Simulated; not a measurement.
# Lu4Co8, PBE: a self-consistent calculation at fixed positions

Program: an electronic-structure code (development build), plane waves with its own PAW datasets. The cell is strained, with displaced atoms. It was generated, and needn't be a real material.

## Input

Lengths are in Å, energies in eV and positions fractional. Keys for the starting density, mixing and convergence are left out.

```yaml
crystal:
  lattice:
    - [-3.521662, 0.026695, 3.554391]
    - [3.573158, -0.018074, 3.605887]
    - [-0.044769, 7.116589, 0.008621]
  atoms:
    - { symbol: Lu, position: [0.003313, 0.993627, 0.996824] }
    - { symbol: Lu, position: [0.498584, 0.489741, 0.50002] }
    - { symbol: Lu, position: [0.008902, 0.503369, 0.249897] }
    - { symbol: Lu, position: [0.494457, 0.992153, 0.75018] }
    - { symbol: Co, position: [0.9905, 0.257659, 0.619153] }
    - { symbol: Co, position: [0.513027, 0.761704, 0.113202] }
    - { symbol: Co, position: [0.262024, 0.50894, 0.867767] }
    - { symbol: Co, position: [0.75633, 0.97788, 0.392767] }
    - { symbol: Co, position: [0.265511, 0.008471, 0.385355] }
    - { symbol: Co, position: [0.7361, 0.495131, 0.875357] }
    - { symbol: Co, position: [0.011577, 0.74319, 0.62132] }
    - { symbol: Co, position: [0.508155, 0.249937, 0.141183] }
kpoints:
  mp_grid: { grid: [4, 4, 3], shift: [0.0, 0.0, 0.0] }
magnetization:
  spin_polarized: false
scf:
  occupations: { method: cold, width: 0.0874 }
  lower_state_search: "off"
hamiltonian:
  pseudopotentials: { kind: paw }
  xc: pbe
basis:
  ecutwfc: 420
```

## Result

- Free energy: -99941.2555 eV per cell, -8328.4380 eV per atom (its zero depends on the PAW datasets)
- Energy extrapolated to zero smearing: -99941.2638 eV per cell
- Valence electrons: 236
- k-points at the start of the run: 26
- Spin: not polarised

Electrons near each atom are the smooth valence density's integral over a sphere (radii in Å: Lu 1.40, Co 1.39). The spheres may overlap, only waves up to 11 Å⁻¹ are summed, and the values aren't ionic charges.

| Atom | Electrons |
|---|---|
| Lu 1 | 23.01 |
| Lu 2 | 23.07 |
| Lu 3 | 23.01 |
| Lu 4 | 23.05 |
| Co 5 | 16.84 |
| Co 6 | 16.83 |
| Co 7 | 16.82 |
| Co 8 | 16.86 |
| Co 9 | 16.83 |
| Co 10 | 16.80 |
| Co 11 | 16.88 |
| Co 12 | 16.80 |

Long-wave Fourier components of the smooth valence density, as the integral over the cell of the density times exp(-iG·r), in electrons:

| h k l | d, Å | Re | Im |
|---|---|---|---|
| 0 0 1 | 7.116 | -3.46 | 2.13 |
| 0 1 0 | 5.076 | -0.40 | 2.65 |
| 1 0 0 | 5.003 | -3.40 | -0.72 |
| 0 1 -1 | 4.147 | 2.08 | 3.51 |
| 0 1 1 | 4.118 | -2.08 | 3.02 |
| 1 0 1 | 4.114 | -0.70 | 0.68 |
| 1 0 -1 | 4.072 | -2.88 | 1.81 |
| 1 1 0 | 3.580 | -0.79 | 1.83 |
| 0 0 2 | 3.558 | 4.51 | 0.73 |
| 1 -1 0 | 3.547 | -0.83 | -1.42 |
| 1 1 1 | 3.201 | 6.85 | 2.73 |
| 1 1 -1 | 3.195 | -0.39 | -9.29 |
| 1 -1 1 | 3.191 | -1.10 | -0.82 |
| 1 -1 -1 | 3.159 | 3.14 | 2.33 |

This state isn't known to be the ground state. Spin polarisation was switched off, and a magnetic state may lie much lower.
